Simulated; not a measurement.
# AgCe, r2SCAN: a self-consistent calculation at fixed positions

Program: an electronic-structure code (development build), plane waves with its own PAW datasets. The cell is a slab in vacuum. It was generated, and needn't be a real material.

## Input

Lengths are in Å, energies in eV and positions fractional. Keys for the starting density, mixing and convergence are left out.

```yaml
crystal:
  lattice:
    - [3.848878, 0.0, 0.0]
    - [0.113245, 3.76449, 0.0]
    - [0.0, 0.0, 15.381319]
  atoms:
    - { symbol: Ag, position: [0.003376, 0.019225, 0.183453] }
    - { symbol: Ce, position: [0.486037, 0.500538, 0.069469] }
kpoints:
  mp_grid: { grid: [5, 5, 1], shift: [0.5, 0.5, 0.0] }
magnetization:
  spin_polarized: false
scf:
  occupations: { method: fermi_dirac }
  lower_state_search: standard
hamiltonian:
  pseudopotentials: { kind: paw }
  xc: r2scan
basis:
  ecutwfc: 500
```

## Result

- Free energy: -14191.5094 eV per cell, -7095.7547 eV per atom (its zero depends on the PAW datasets)
- Energy extrapolated to zero smearing: -14191.3425 eV per cell
- Valence electrons: 31
- k-points at the start of the run: 13
- Spin: not polarised

Electrons near each atom are the smooth valence density's integral over a sphere (radii in Å: Ag 1.40, Ce 1.40). The spheres may overlap, only waves up to 11 Å⁻¹ are summed, and the values aren't ionic charges.

| Atom | Electrons |
|---|---|
| Ag 1 | 17.99 |
| Ce 2 | 9.24 |

Long-wave Fourier components of the smooth valence density, as its integral over the cell times exp(-iG·r), in electrons:

| h k l | d, Å | Re | Im |
|---|---|---|---|
| 0 0 1 | 15.381 | 18.0 | -22.0 |
| 0 0 2 | 7.691 | -5.45 | -21.0 |
| 0 0 3 | 5.127 | -13.5 | -3.03 |
| 1 0 0 | 3.847 | 8.49 | -0.86 |
| 0 0 4 | 3.845 | -2.75 | 8.17 |
| 0 1 0 | 3.764 | 8.40 | -1.73 |
| 1 0 1 | 3.732 | -0.02 | -11.2 |
| 1 0 -1 | 3.732 | 1.01 | 9.99 |
| 0 1 1 | 3.657 | -1.03 | -11.1 |
| 0 1 -1 | 3.657 | 2.11 | 9.73 |
| 1 0 2 | 3.441 | -13.3 | -6.15 |
| 1 0 -2 | 3.441 | -12.1 | 5.94 |
| 0 1 2 | 3.381 | -13.7 | -4.84 |
| 0 1 -2 | 3.381 | -11.2 | 7.08 |

This state isn't known to be the ground state.
